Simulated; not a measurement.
# NiTm4P4, a composed functional: a self-consistent calculation at fixed positions

Program: an electronic-structure code (development build), plane waves with its own PAW datasets. The cell is a crystal's, with a point defect. It was generated, and needn't be a real material.

## Input

Lengths are in Å, energies in eV and positions fractional. Keys for the starting density, mixing and convergence are left out.

```yaml
crystal:
  lattice:
    - [4.029412, -0.078553, -0.0114]
    - [-2.082735, 3.493213, 0.029671]
    - [-0.038359, 0.093136, 13.510843]
  atoms:
    - { symbol: Ni, position: [0.068402, 0.090775, 0.239938] }
    - { symbol: Tm, position: [0.298334, 0.678848, 0.616944] }
    - { symbol: Tm, position: [0.742024, 0.334318, 0.111387] }
    - { symbol: Tm, position: [0.310947, 0.651709, 0.900684] }
    - { symbol: Tm, position: [0.685116, 0.294145, 0.389601] }
    - { symbol: P, position: [0.959764, 0.987786, 0.989203] }
    - { symbol: P, position: [0.008444, 0.986911, 0.497059] }
    - { symbol: P, position: [0.345722, 0.673888, 0.238682] }
    - { symbol: P, position: [0.670594, 0.297116, 0.764374] }
kpoints:
  mp_grid: { grid: [5, 5, 2], shift: [0.5, 0.5, 0.0] }
magnetization:
  spin_polarized: false
scf:
  occupations: { method: gaussian, width: 0.1004 }
  lower_state_search: standard
hamiltonian:
  pseudopotentials: { kind: paw }
  xc: { exchange: r2scan, correlation: pbe }
total_charge: -2
basis:
  ecutwfc: 500
```

## Result

- Free energy: -60547.9518 eV per cell, -6727.5502 eV per atom (its zero depends on the PAW datasets)
- Energy extrapolated to zero smearing: -60547.7879 eV per cell
- Valence electrons: 132
- k-points at the start of the run: 26
- Spin: not polarised

Electrons near each atom are the smooth valence density's integral over a sphere (radii in Å: Ni 1.38, Tm 1.40, P 1.39). The spheres may overlap, only waves up to 11 Å⁻¹ are summed, and the values aren't ionic charges.

| Atom | Electrons |
|---|---|
| Ni 1 | 18.16 |
| Tm 2 | 20.93 |
| Tm 3 | 21.11 |
| Tm 4 | 21.09 |
| Tm 5 | 21.01 |
| P 6 | 5.01 |
| P 7 | 4.88 |
| P 8 | 5.20 |
| P 9 | 4.54 |

Long-wave Fourier components of the smooth valence density, as its integral over the cell times exp(-iG·r), in electrons:

| h k l | d, Å | Re | Im |
|---|---|---|---|
| 0 0 1 | 13.510 | 3.37 | -18.1 |
| 0 0 2 | 6.755 | -0.61 | -2.24 |
| 0 0 3 | 4.503 | 0.58 | 16.4 |
| 1 -1 0 | 3.539 | -32.9 | 8.52 |
| 0 1 0 | 3.452 | -15.0 | -9.60 |
| 1 -1 -1 | 3.433 | 24.7 | 16.0 |
| 1 0 0 | 3.421 | -3.40 | -4.78 |
| 1 -1 1 | 3.414 | -21.3 | -5.81 |
| 0 0 4 | 3.377 | -38.3 | 11.4 |
| 0 1 1 | 3.355 | -46.1 | -13.1 |
| 0 1 -1 | 3.333 | 36.4 | 14.3 |
| 1 0 1 | 3.318 | 34.0 | -14.3 |
| 1 0 -1 | 3.314 | -26.7 | 15.5 |
| 1 -1 -2 | 3.150 | -15.9 | -3.18 |

This state isn't known to be the ground state.
